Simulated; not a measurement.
# LaLi2As2, a composed functional: a self-consistent calculation at fixed positions

Program: an electronic-structure code (development build), plane waves with its own PAW datasets. The cell is a known structure type with other elements put in, at an estimated volume. It was generated, and needn't be a real material.

## Input

Lengths are in Å, energies in eV and positions fractional. Keys for the starting density, mixing and convergence are left out.

```yaml
crystal:
  lattice:
    - [0.0, 3.967659, 0.0]
    - [3.967659, 0.0, 0.0]
    - [1.983829, 1.983829, -6.250505]
  atoms:
    - { symbol: La, position: [0.0, 0.0, 0.0] }
    - { symbol: Li, position: [0.25, 0.75, 0.5] }
    - { symbol: Li, position: [0.75, 0.25, 0.5] }
    - { symbol: As, position: [0.36, 0.36, 0.28] }
    - { symbol: As, position: [0.64, 0.64, 0.72] }
kpoints:
  mp_grid: { grid: [5, 5, 3], shift: [0.0, 0.0, 0.0] }
magnetization:
  spin_polarized: false
scf:
  occupations: { method: fermi_dirac }
  lower_state_search: "off"
hamiltonian:
  pseudopotentials: { kind: paw }
  xc:
    exchange: { pbe: { weight: 1.0, kappa: 0.554, mu: 0.1778 } }
    correlation: pbesol
basis:
  ecutwfc: 420
```

## Result

- Free energy: -16300.9000 eV per cell, -3260.1800 eV per atom (its zero depends on the PAW datasets)
- Energy extrapolated to zero smearing: -16300.8549 eV per cell
- Valence electrons: 47
- k-points at the start of the run: 24
- Spin: not polarised

Electrons near each atom are the smooth valence density's integral over a sphere (radii in Å: La 1.40, Li 1.40, As 1.40). The spheres may overlap, only waves up to 11 Å⁻¹ are summed, and the values aren't ionic charges.

| Atom | Electrons |
|---|---|
| La 1 | 8.13 |
| Li 2 | 3.23 |
| Li 3 | 3.23 |
| As 4 | 14.09 |
| As 5 | 14.09 |

Long-wave Fourier components of the smooth valence density, as its integral over the cell times exp(-iG·r), in electrons:

| h k l | d, Å | Re | Im |
|---|---|---|---|
| 0 0 1 | 6.250 | -1.95 | 0.00 |
| 0 1 0 | 3.782 | -9.23 | 0.00 |
| 0 1 1 | 3.782 | -9.23 | 0.00 |
| 1 0 0 | 3.782 | -9.23 | 0.00 |
| 1 0 1 | 3.782 | -9.23 | 0.00 |
| 0 0 2 | 3.125 | -11.2 | 0.00 |
| 0 1 2 | 2.873 | 20.9 | 0.00 |
| 0 1 -1 | 2.873 | 20.9 | 0.00 |
| 1 0 2 | 2.873 | 20.9 | 0.00 |
| 1 0 -1 | 2.873 | 20.9 | 0.00 |
| 1 1 1 | 2.806 | 19.1 | 0.00 |
| 1 -1 0 | 2.806 | 19.1 | 0.00 |
| 1 1 0 | 2.559 | 3.05 | 0.00 |
| 1 1 2 | 2.559 | 3.05 | 0.00 |

This state isn't known to be the ground state.
